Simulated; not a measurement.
# Ni4As4Se4, revPBE with spin-orbit coupling: a self-consistent calculation at fixed positions

Program: an electronic-structure code (development build), plane waves with its own PAW datasets. The cell is strained, with displaced atoms. It was generated, and needn't be a real material.

## Input

Lengths are in Å, energies in eV and positions fractional. Keys for the starting density, mixing and convergence are left out.

```yaml
crystal:
  lattice:
    - [5.978267, -0.01115, 0.066579]
    - [-0.01115, 5.54058, 0.043746]
    - [0.066579, 0.043746, 5.861429]
  atoms:
    - { symbol: Ni, position: [1.1e-05, 0.985542, 0.016786] }
    - { symbol: Ni, position: [0.51138, 0.967912, 0.517129] }
    - { symbol: Ni, position: [0.521315, 0.482482, 0.004302] }
    - { symbol: Ni, position: [0.976185, 0.493226, 0.501751] }
    - { symbol: As, position: [0.602812, 0.63164, 0.611243] }
    - { symbol: As, position: [0.870469, 0.383367, 0.112424] }
    - { symbol: As, position: [0.11264, 0.898325, 0.377859] }
    - { symbol: As, position: [0.382093, 0.12127, 0.865076] }
    - { symbol: Se, position: [0.393469, 0.386997, 0.370803] }
    - { symbol: Se, position: [0.132501, 0.645938, 0.868244] }
    - { symbol: Se, position: [0.863874, 0.108571, 0.6385] }
    - { symbol: Se, position: [0.597255, 0.880032, 0.112144] }
kpoints:
  mp_grid: { grid: [3, 3, 3], shift: [0.0, 0.5, 0.5] }
magnetization:
  noncollinear: true
  spin_orbit: true
scf:
  occupations: { method: fermi_dirac }
hamiltonian:
  pseudopotentials: { kind: paw_fr }
  xc: revpbe
basis:
  ecutwfc: 420
```

## Result

- Free energy: -64711.5152 eV per cell, -5392.6263 eV per atom (its zero depends on the PAW datasets)
- Energy extrapolated to zero smearing: -64711.4235 eV per cell
- Valence electrons: 196
- k-points at the start of the run: 14
- Spin: spinor wavefunctions, with every site's spin moment under 0.01 μB

Electrons near each atom are the smooth valence density's integral over a sphere (radii in Å: Ni 1.38, As 1.40, Se 1.40). The spheres may overlap, only waves up to 11 Å⁻¹ are summed, and the values aren't ionic charges.

| Atom | Electrons |
|---|---|
| Ni 1 | 18.08 |
| Ni 2 | 18.29 |
| Ni 3 | 18.10 |
| Ni 4 | 17.77 |
| As 5 | 14.52 |
| As 6 | 14.12 |
| As 7 | 14.11 |
| As 8 | 14.20 |
| Se 9 | 15.18 |
| Se 10 | 15.17 |
| Se 11 | 15.22 |
| Se 12 | 15.22 |

Long-wave Fourier components of the smooth valence density, as its integral over the cell times exp(-iG·r), in electrons:

| h k l | d, Å | Re | Im |
|---|---|---|---|
| 1 0 0 | 5.977 | -5.07 | 5.49 |
| 0 0 1 | 5.860 | 0.67 | 2.24 |
| 0 1 0 | 5.540 | 3.01 | 4.68 |
| 1 0 1 | 4.232 | 0.77 | -1.69 |
| 1 0 -1 | 4.138 | 0.48 | -1.45 |
| 1 -1 0 | 4.072 | -0.34 | -1.16 |
| 0 1 1 | 4.057 | -0.91 | 1.96 |
| 1 1 0 | 4.055 | 5.78 | -2.63 |
| 0 1 -1 | 3.995 | 2.34 | -4.92 |
| 1 1 1 | 3.377 | 21.5 | 1.50 |
| 1 -1 1 | 3.350 | 17.0 | -15.0 |
| 1 -1 -1 | 3.337 | 22.6 | -0.81 |
| 1 1 -1 | 3.294 | 27.6 | 5.64 |
| 2 0 0 | 2.989 | 61.4 | -0.80 |

This state isn't known to be the ground state.
